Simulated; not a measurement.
# O3Mo, HSE06: a self-consistent calculation at fixed positions

Program: an electronic-structure code (development build), plane waves with its own PAW datasets. The cell is a known structure type with other elements put in, at an estimated volume. It was generated, and needn't be a real material.

## Input

Lengths are in Å, energies in eV and positions fractional. Keys for the starting density, mixing and convergence are left out.

```yaml
crystal:
  lattice:
    - [3.634977, 0.0, 0.0]
    - [0.0, 3.634977, 0.0]
    - [0.0, 0.0, 3.634977]
  atoms:
    - { symbol: O, position: [0.5, 0.0, 0.0], spin: 0.0 }
    - { symbol: O, position: [0.0, 0.5, 0.0], spin: 0.0 }
    - { symbol: O, position: [0.0, 0.0, 0.5], spin: 0.0 }
    - { symbol: Mo, position: [0.0, 0.0, 0.0], spin: 2.0 }
kpoints:
  mp_grid: { grid: [3, 3, 3], shift: [0, 0, 0] }
magnetization:
  spin_polarized: true
scf:
  occupations: { method: fermi_dirac, width: 0.1359 }
hamiltonian:
  pseudopotentials: { kind: paw }
  xc: hse06
basis:
  ecutwfc: 420
```

## Result

The hybrid ran on the mesh above. Its free energy and density were then corrected to a 5×5×5 mesh, by adding the change that a PBE run showed between the two meshes.

- Free energy: -6658.4161 eV per cell, -1664.6040 eV per atom (its zero depends on the PAW datasets)
- Valence electrons: 32
- k-points at the start of the run: 4
- Spin: collinear, with every site's spin moment under 0.01 μB

Electrons near each atom are the smooth valence density's integral over a sphere (radii in Å: O 0.95, Mo 1.40). The spheres may overlap, only waves up to 11 Å⁻¹ are summed, and the values aren't ionic charges.

| Atom | Electrons |
|---|---|
| O 1 | 5.94 |
| O 2 | 5.94 |
| O 3 | 5.94 |
| Mo 4 | 14.76 |

Long-wave Fourier components of the smooth valence density, as the integral over the cell of the density times exp(-iG·r), in electrons:

| h k l | d, Å | Re | Im |
|---|---|---|---|
| 0 0 1 | 3.635 | 13.7 | 0.00 |
| 0 1 0 | 3.635 | 13.7 | 0.00 |
| 1 0 0 | 3.635 | 13.7 | 0.00 |
| 0 1 1 | 2.570 | 2.19 | 0.00 |
| 0 1 -1 | 2.570 | 2.19 | 0.00 |
| 1 0 1 | 2.570 | 2.19 | 0.00 |
| 1 0 -1 | 2.570 | 2.19 | 0.00 |
| 1 1 0 | 2.570 | 2.19 | 0.00 |
| 1 -1 0 | 2.570 | 2.19 | 0.00 |
| 1 1 1 | 2.099 | -5.10 | 0.00 |
| 1 1 -1 | 2.099 | -5.10 | 0.00 |
| 1 -1 1 | 2.099 | -5.10 | 0.00 |
| 1 -1 -1 | 2.099 | -5.10 | 0.00 |
| 0 0 2 | 1.817 | 11.6 | 0.00 |

This state isn't known to be the ground state.
